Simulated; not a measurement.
# Ni2As4, PBE: a self-consistent calculation at fixed positions

Program: an electronic-structure code (development build), plane waves with its own PAW datasets. The cell is a known structure type with other elements put in, then strained and with its atoms displaced. It was generated, and needn't be a real material.

## Input

Lengths are in Å, energies in eV and positions fractional. Keys for the starting density, mixing and convergence are left out.

```yaml
crystal:
  lattice:
    - [5.328859, -0.049341, -0.0111]
    - [-0.056439, 6.095977, 0.040418]
    - [-0.00618, 0.019672, 2.95548]
  atoms:
    - { symbol: Ni, position: [0.020412, 0.017946, 0.025823] }
    - { symbol: Ni, position: [0.504057, 0.477298, 0.581122] }
    - { symbol: As, position: [0.191982, 0.378897, 0.021907] }
    - { symbol: As, position: [0.832788, 0.624888, 0.944187] }
    - { symbol: As, position: [0.678967, 0.131273, 0.448261] }
    - { symbol: As, position: [0.321182, 0.848672, 0.446224] }
kpoints:
  mp_grid: { grid: [4, 3, 6], shift: [0.0, 0.0, 0.5] }
magnetization:
  spin_polarized: false
scf:
  occupations: { method: fermi_dirac }
  lower_state_search: "off"
hamiltonian:
  pseudopotentials: { kind: paw }
  xc: pbe
basis:
  ecutwfc: 420
```

## Result

- Free energy: -31104.3737 eV per cell, -5184.0623 eV per atom (its zero depends on the PAW datasets)
- Energy extrapolated to zero smearing: -31104.3149 eV per cell
- Valence electrons: 96
- k-points at the start of the run: 36
- Spin: not polarised

Electrons near each atom are the smooth valence density's integral over a sphere (radii in Å: Ni 1.38, As 1.40). The spheres may overlap, only waves up to 11 Å⁻¹ are summed, and the values aren't ionic charges.

| Atom | Electrons |
|---|---|
| Ni 1 | 17.91 |
| Ni 2 | 18.16 |
| As 3 | 14.30 |
| As 4 | 14.11 |
| As 5 | 14.10 |
| As 6 | 14.08 |

Long-wave Fourier components of the smooth valence density, as the integral over the cell of the density times exp(-iG·r), in electrons:

| h k l | d, Å | Re | Im |
|---|---|---|---|
| 0 1 0 | 6.095 | -2.22 | -2.97 |
| 1 0 0 | 5.328 | -0.27 | -2.53 |
| 1 -1 0 | 4.049 | 15.2 | -1.85 |
| 1 1 0 | 3.975 | 18.0 | 0.73 |
| 0 2 0 | 3.047 | 22.9 | 0.27 |
| 0 0 1 | 2.955 | 1.93 | 0.01 |
| 0 1 1 | 2.673 | -2.29 | -14.1 |
| 1 -2 0 | 2.667 | -30.4 | 7.90 |
| 2 0 0 | 2.664 | 2.06 | -2.06 |
| 0 1 -1 | 2.646 | 1.98 | 12.7 |
| 1 2 0 | 2.624 | 33.7 | -7.17 |
| 1 0 -1 | 2.589 | 42.4 | 1.69 |
| 1 0 1 | 2.580 | 33.6 | -7.48 |
| 2 -1 0 | 2.458 | 20.7 | -2.11 |

This state isn't known to be the ground state. Spin polarisation was switched off, and a magnetic state may lie much lower.
